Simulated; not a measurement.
# Cl8Li4Cd2, LDA: a self-consistent calculation at fixed positions

Program: an electronic-structure code (development build), plane waves with its own PAW datasets. The cell is a known structure type with other elements put in, at an estimated volume. It was generated, and needn't be a real material.

## Input

Lengths are in Å, energies in eV and positions fractional. Keys for the starting density, mixing and convergence are left out.

```yaml
crystal:
  lattice:
    - [0.0, 5.319458, 5.319458]
    - [5.319458, 0.0, 5.319458]
    - [5.319458, 5.319458, 0.0]
  atoms:
    - { symbol: Cl, position: [0.25286, 0.25286, 0.25286] }
    - { symbol: Cl, position: [0.25858, 0.74714, 0.74714] }
    - { symbol: Cl, position: [0.25286, 0.25286, 0.74142] }
    - { symbol: Cl, position: [0.74714, 0.25858, 0.74714] }
    - { symbol: Cl, position: [0.74142, 0.25286, 0.25286] }
    - { symbol: Cl, position: [0.74714, 0.74714, 0.74714] }
    - { symbol: Cl, position: [0.25286, 0.74142, 0.25286] }
    - { symbol: Cl, position: [0.74714, 0.74714, 0.25858] }
    - { symbol: Li, position: [0.5, 0.5, 0.5] }
    - { symbol: Li, position: [0.0, 0.5, 0.5] }
    - { symbol: Li, position: [0.5, 0.5, 0.0] }
    - { symbol: Li, position: [0.5, 0.0, 0.5] }
    - { symbol: Cd, position: [0.125, 0.125, 0.125] }
    - { symbol: Cd, position: [0.875, 0.875, 0.875] }
kpoints:
  mp_grid: { grid: [3, 3, 3], shift: [0.0, 0.0, 0.0] }
magnetization:
  spin_polarized: false
scf:
  occupations: { method: fermi_dirac }
  lower_state_search: "off"
hamiltonian:
  pseudopotentials: { kind: paw }
  xc: lda
total_charge: -1
basis:
  ecutwfc: 420
```

## Result

- Free energy: -25408.3299 eV per cell, -1814.8807 eV per atom (its zero depends on the PAW datasets)
- Energy extrapolated to zero smearing: -25408.2909 eV per cell
- Valence electrons: 109
- k-points at the start of the run: 4
- Spin: not polarised

Electrons near each atom are the smooth valence density's integral over a sphere (radii in Å: Cl 1.28, Li 1.40, Cd 1.40). The spheres may overlap, only waves up to 11 Å⁻¹ are summed, and the values aren't ionic charges.

| Atom | Electrons |
|---|---|
| Cl 1 | 6.27 |
| Cl 2 | 6.27 |
| Cl 3 | 6.27 |
| Cl 4 | 6.27 |
| Cl 5 | 6.27 |
| Cl 6 | 6.27 |
| Cl 7 | 6.27 |
| Cl 8 | 6.27 |
| Li 9 | 2.58 |
| Li 10 | 2.58 |
| Li 11 | 2.58 |
| Li 12 | 2.58 |
| Cd 13 | 19.06 |
| Cd 14 | 19.06 |

Long-wave Fourier components of the smooth valence density, as its integral over the cell times exp(-iG·r), in electrons:

| h k l | d, Å | Re | Im |
|---|---|---|---|
| 0 0 1 | 6.142 | 19.0 | 0.00 |
| 0 1 0 | 6.142 | 19.0 | 0.00 |
| 1 0 0 | 6.142 | 19.0 | 0.00 |
| 1 1 1 | 6.142 | -19.0 | 0.00 |
| 0 1 -1 | 3.761 | 30.4 | 0.00 |
| 1 0 -1 | 3.761 | 30.4 | 0.00 |
| 1 1 2 | 3.761 | -30.4 | 0.00 |
| 1 2 1 | 3.761 | -30.4 | 0.00 |
| 1 -1 0 | 3.761 | 30.4 | 0.00 |
| 2 1 1 | 3.761 | -30.4 | 0.00 |
| 1 1 -1 | 3.208 | 23.3 | 0.00 |
| 1 2 0 | 3.208 | -23.3 | 0.00 |
| 2 1 0 | 3.208 | -23.3 | 0.00 |
| 2 2 1 | 3.208 | -23.3 | 0.00 |

This state isn't known to be the ground state.
